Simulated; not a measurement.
# IrO6Ba2Sr, HSE06: a self-consistent calculation at fixed positions

Program: an electronic-structure code (development build), plane waves with its own PAW datasets. The cell is a known structure type with other elements put in, then strained and with its atoms displaced. It was generated, and needn't be a real material.

## Input

Lengths are in Å, energies in eV and positions fractional. Keys for the starting density, mixing and convergence are left out.

```yaml
crystal:
  lattice:
    - [0.071891, 4.282522, 4.208081]
    - [4.206954, 0.068549, 4.211423]
    - [4.237741, 4.31665, 0.037763]
  atoms:
    - { symbol: Ir, position: [0.497217, 0.488695, 0.517018] }
    - { symbol: O, position: [0.734216, 0.270752, 0.272586] }
    - { symbol: O, position: [0.265858, 0.738782, 0.260603] }
    - { symbol: O, position: [0.257698, 0.750416, 0.737309] }
    - { symbol: O, position: [0.734331, 0.258947, 0.735059] }
    - { symbol: O, position: [0.258089, 0.266494, 0.746254] }
    - { symbol: O, position: [0.723626, 0.749097, 0.266583] }
    - { symbol: Ba, position: [0.252051, 0.260043, 0.247514] }
    - { symbol: Ba, position: [0.756083, 0.738468, 0.764145] }
    - { symbol: Sr, position: [0.01356, 0.985407, 0.006977] }
kpoints:
  mp_grid: { grid: [2, 2, 2], shift: [0, 0, 0] }
magnetization:
  spin_polarized: false
scf:
  occupations: { method: fermi_dirac }
hamiltonian:
  pseudopotentials: { kind: paw }
  xc: hse06
basis:
  ecutwfc: 420
```

## Result

The hybrid ran on the mesh above. Its free energy and density were then corrected to a 4×4×4 mesh, by adding the change that a PBE run showed between the two meshes.

- Free energy: -30798.4781 eV per cell, -3079.8478 eV per atom (its zero depends on the PAW datasets)
- Valence electrons: 83
- k-points at the start of the run: 8
- Spin: not polarised

Electrons near each atom are the smooth valence density's integral over a sphere (radii in Å: Ir 1.40, O 0.95, Ba 1.40, Sr 1.40). The spheres may overlap, only waves up to 11 Å⁻¹ are summed, and the values aren't ionic charges.

| Atom | Electrons |
|---|---|
| Ir 1 | 16.42 |
| O 2 | 5.69 |
| O 3 | 5.68 |
| O 4 | 5.70 |
| O 5 | 5.68 |
| O 6 | 5.71 |
| O 7 | 5.67 |
| Ba 8 | 7.33 |
| Ba 9 | 7.33 |
| Sr 10 | 8.65 |

Long-wave Fourier components of the smooth valence density, as its integral over the cell times exp(-iG·r), in electrons:

| h k l | d, Å | Re | Im |
|---|---|---|---|
| 1 1 1 | 4.934 | -9.57 | 0.09 |
| 0 0 1 | 4.875 | -8.18 | 1.06 |
| 0 1 0 | 4.829 | -8.91 | -0.11 |
| 1 0 0 | 4.823 | -9.02 | -0.96 |
| 1 0 1 | 4.264 | 18.6 | -1.26 |
| 1 1 0 | 4.191 | 18.6 | 0.90 |
| 0 1 1 | 4.185 | 18.7 | 0.49 |
| 1 1 2 | 3.024 | 12.5 | -2.30 |
| 2 1 1 | 3.001 | 12.3 | -1.98 |
| 0 1 -1 | 2.977 | 11.9 | 2.41 |
| 1 2 1 | 2.976 | 12.3 | 2.61 |
| 1 -1 0 | 2.951 | 11.9 | -1.30 |
| 1 0 -1 | 2.947 | 12.0 | -0.43 |
| 2 1 2 | 2.588 | -3.87 | 0.45 |

This state isn't known to be the ground state.
